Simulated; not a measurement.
# Pr2O6Al2, PBE: a self-consistent calculation at fixed positions

Program: an electronic-structure code (development build), plane waves with its own PAW datasets. The cell is strained, with displaced atoms. It was generated, and needn't be a real material.

## Input

Lengths are in Å, energies in eV and positions fractional. Keys for the starting density, mixing and convergence are left out.

```yaml
crystal:
  lattice:
    - [2.700625, 1.35113, 4.251239]
    - [-2.868307, 1.465124, 4.313899]
    - [0.01488, -2.936117, 4.32514]
  atoms:
    - { symbol: Pr, position: [0.264852, 0.226541, 0.258389] }
    - { symbol: Pr, position: [0.763698, 0.745346, 0.745315] }
    - { symbol: O, position: [0.788284, 0.703195, 0.253782] }
    - { symbol: O, position: [0.255584, 0.785803, 0.704725] }
    - { symbol: O, position: [0.695464, 0.252018, 0.794123] }
    - { symbol: O, position: [0.223058, 0.270782, 0.740907] }
    - { symbol: O, position: [0.753035, 0.214867, 0.300125] }
    - { symbol: O, position: [0.276882, 0.750083, 0.208895] }
    - { symbol: Al, position: [0.011198, 0.995499, 0.987973] }
    - { symbol: Al, position: [0.517045, 0.497565, 0.493775] }
kpoints:
  mp_grid: { grid: [4, 4, 4], shift: [0.5, 0.5, 0.5] }
magnetization:
  spin_polarized: true
scf:
  occupations: { method: fermi_dirac }
hamiltonian:
  pseudopotentials: { kind: paw }
  xc: pbe
basis:
  ecutwfc: 420
```

## Result

- Free energy: -18364.8917 eV per cell, -1836.4892 eV per atom (its zero depends on the PAW datasets)
- Energy extrapolated to zero smearing: -18364.7249 eV per cell
- Valence electrons: 68
- k-points at the start of the run: 32
- Spin: collinear
- Total spin moment of the cell: about 4.0 μB

Electrons near each atom are the smooth valence density's integral over a sphere (radii in Å: Pr 1.40, O 0.95, Al 1.40). The spheres may overlap, only waves up to 11 Å⁻¹ are summed, and the values aren't ionic charges. The spin moments are the program's own, from other spheres that don't overlap.

| Atom | Electrons | Spin moment, μB |
|---|---|---|
| Pr 1 | 10.51 | 1.85 |
| Pr 2 | 10.45 | 1.92 |
| O 3 | 5.88 | -0.01 |
| O 4 | 5.83 | -0.01 |
| O 5 | 5.83 | -0.02 |
| O 6 | 5.86 | -0.01 |
| O 7 | 5.80 | -0.02 |
| O 8 | 5.80 | -0.02 |
| Al 9 | 4.25 | 0.00 |
| Al 10 | 4.60 | 0.00 |

Long-wave Fourier components of the smooth valence density, as the integral over the cell of the density times exp(-iG·r), in electrons:

| h k l | d, Å | Re | Im |
|---|---|---|---|
| 0 1 0 | 4.495 | 1.06 | -0.10 |
| 1 1 1 | 4.295 | -0.43 | 0.15 |
| 1 0 0 | 4.287 | -0.65 | -0.28 |
| 0 0 1 | 4.138 | -1.43 | 0.04 |
| 1 0 1 | 3.821 | -3.31 | 0.05 |
| 0 1 1 | 3.795 | -3.15 | 0.04 |
| 1 1 0 | 3.567 | -2.94 | -0.10 |
| 1 -1 0 | 2.782 | 1.69 | -3.42 |
| 1 2 1 | 2.683 | 1.84 | 0.43 |
| 0 1 -1 | 2.614 | 0.66 | 0.43 |
| 1 1 2 | 2.612 | 2.26 | 0.43 |
| 2 1 1 | 2.601 | 1.73 | -3.09 |
| 1 0 -1 | 2.523 | 0.20 | 0.41 |
| 0 2 1 | 2.361 | -6.56 | -0.54 |

This state isn't known to be the ground state. An open f shell has many self-consistent states, and a run often ends in a higher one.
